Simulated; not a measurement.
# In2ZnTe4, r2SCAN: a self-consistent calculation at fixed positions

Program: an electronic-structure code (development build), plane waves with its own PAW datasets. The cell is a known structure type with other elements put in, at an estimated volume, with no exact symmetry. It was generated, and needn't be a real material.

## Input

Lengths are in Å, energies in eV and positions fractional. Keys for the starting density, mixing and convergence are left out.

```yaml
crystal:
  lattice:
    - [-0.0109559, 6.0494961, -0.00621918]
    - [6.04493081, -0.0109559, -0.00041917]
    - [3.01741455, 3.02560373, -6.16109053]
  atoms:
    - { symbol: In, position: [0.483508, 0.477214, 0.999512] }
    - { symbol: Zn, position: [0.011913, 0.98903, 0.998325] }
    - { symbol: In, position: [0.731679, 0.252927, 0.512592] }
    - { symbol: Te, position: [0.383923, 0.395803, 0.747662] }
    - { symbol: Te, position: [0.615551, 0.108477, 0.262578] }
    - { symbol: Te, position: [0.884322, 0.889965, 0.742057] }
    - { symbol: Te, position: [0.124226, 0.61609, 0.247374] }
kpoints:
  mp_grid: { grid: [4, 4, 3], shift: [0.0, 0.0, 0.0] }
magnetization:
  spin_polarized: false
scf:
  occupations: { method: tetrahedron }
  lower_state_search: "off"
hamiltonian:
  pseudopotentials: { kind: paw }
  xc: r2scan
basis:
  ecutwfc: 500
```

## Result

- Free energy: -42530.4589 eV per cell, -6075.7798 eV per atom (its zero depends on the PAW datasets)
- Valence electrons: 102
- k-points at the start of the run: 26
- Spin: not polarised

Electrons near each atom are the smooth valence density's integral over a sphere (radii in Å: In 1.40, Zn 1.40, Te 1.40). The spheres may overlap, only waves up to 11 Å⁻¹ are summed, and the values aren't ionic charges.

| Atom | Electrons |
|---|---|
| In 1 | 11.72 |
| Zn 2 | 11.19 |
| In 3 | 11.70 |
| Te 4 | 14.39 |
| Te 5 | 14.22 |
| Te 6 | 14.24 |
| Te 7 | 14.29 |

Long-wave Fourier components of the smooth valence density, as the integral over the cell of the density times exp(-iG·r), in electrons:

| h k l | d, Å | Re | Im |
|---|---|---|---|
| 0 0 1 | 6.158 | 9.03 | 1.02 |
| 1 0 1 | 5.434 | 0.36 | -13.0 |
| 0 1 1 | 5.427 | -0.22 | 9.60 |
| 0 1 0 | 5.426 | -0.09 | -10.5 |
| 1 0 0 | 5.425 | -1.75 | 8.07 |
| 1 -1 0 | 4.284 | 9.62 | -0.58 |
| 1 1 1 | 4.268 | 9.50 | 7.46 |
| 1 -1 1 | 3.519 | 25.9 | 41.6 |
| 1 -1 -1 | 3.514 | 26.0 | -42.6 |
| 1 1 2 | 3.510 | 24.6 | -40.7 |
| 1 1 0 | 3.505 | 27.1 | 45.0 |
| 1 0 2 | 3.400 | 0.56 | 5.30 |
| 0 1 2 | 3.396 | 1.08 | -8.22 |
| 0 1 -1 | 3.396 | -0.96 | 8.46 |

This state isn't known to be the ground state.
